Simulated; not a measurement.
# SrMgGa3LaPd2, PBEsol: a self-consistent calculation at fixed positions

Program: an electronic-structure code (development build), plane waves with its own PAW datasets. The cell is a stack of two films. It was generated, and needn't be a real material.

## Input

Lengths are in Å, energies in eV and positions fractional. Keys for the starting density, mixing and convergence are left out.

```yaml
crystal:
  lattice:
    - [5.597107, 0.116822, -0.000667]
    - [0.087147, 4.079477, -0.021356]
    - [-0.000982, -0.042145, 8.204491]
  atoms:
    - { symbol: Sr, position: [0.26293, 0.449304, 0.16714] }
    - { symbol: Mg, position: [0.764858, 0.981771, 0.167115] }
    - { symbol: Ga, position: [0.635435, 0.742883, 0.552382] }
    - { symbol: Ga, position: [0.360792, 0.734087, 0.863401] }
    - { symbol: Ga, position: [0.12492, 0.699402, 0.555003] }
    - { symbol: La, position: [0.86648, 0.216133, 0.832256] }
    - { symbol: Pd, position: [0.344905, 0.249968, 0.65949] }
    - { symbol: Pd, position: [0.87112, 0.22442, 0.440001] }
kpoints:
  mp_grid: { grid: [3, 5, 3], shift: [0.0, 0.5, 0.5] }
magnetization:
  spin_polarized: false
scf:
  occupations: { method: fermi_dirac }
  lower_state_search: "off"
hamiltonian:
  pseudopotentials: { kind: paw }
  xc: pbesol
basis:
  ecutwfc: 420
```

## Result

- Free energy: -36611.2668 eV per cell, -4576.4084 eV per atom (its zero depends on the PAW datasets)
- Energy extrapolated to zero smearing: -36611.1905 eV per cell
- Valence electrons: 106
- k-points at the start of the run: 23
- Spin: not polarised

Electrons near each atom are the smooth valence density's integral over a sphere (radii in Å: Sr 1.40, Mg 1.40, Ga 1.40, La 1.40, Pd 1.40). The spheres may overlap, only waves up to 11 Å⁻¹ are summed, and the values aren't ionic charges.

| Atom | Electrons |
|---|---|
| Sr 1 | 8.05 |
| Mg 2 | 8.98 |
| Ga 3 | 12.00 |
| Ga 4 | 12.00 |
| Ga 5 | 12.17 |
| La 6 | 8.20 |
| Pd 7 | 17.43 |
| Pd 8 | 17.36 |

Long-wave Fourier components of the smooth valence density, as its integral over the cell times exp(-iG·r), in electrons:

| h k l | d, Å | Re | Im |
|---|---|---|---|
| 0 0 1 | 8.204 | -26.3 | 17.9 |
| 1 0 0 | 5.593 | 0.71 | -2.88 |
| 1 0 1 | 4.622 | 9.85 | -18.3 |
| 1 0 -1 | 4.621 | -25.3 | 5.94 |
| 0 0 2 | 4.102 | 8.97 | -12.8 |
| 0 1 0 | 4.077 | 0.82 | -4.25 |
| 0 1 -1 | 3.666 | 6.29 | 8.38 |
| 0 1 1 | 3.636 | -1.49 | 0.94 |
| 1 1 0 | 3.363 | 8.15 | 6.65 |
| 1 0 2 | 3.308 | -0.69 | 17.6 |
| 1 0 -2 | 3.308 | 17.7 | 1.39 |
| 1 -1 0 | 3.230 | -4.02 | 26.6 |
| 1 1 -1 | 3.121 | -2.30 | 5.11 |
| 1 1 1 | 3.102 | 11.9 | -0.33 |

This state isn't known to be the ground state.
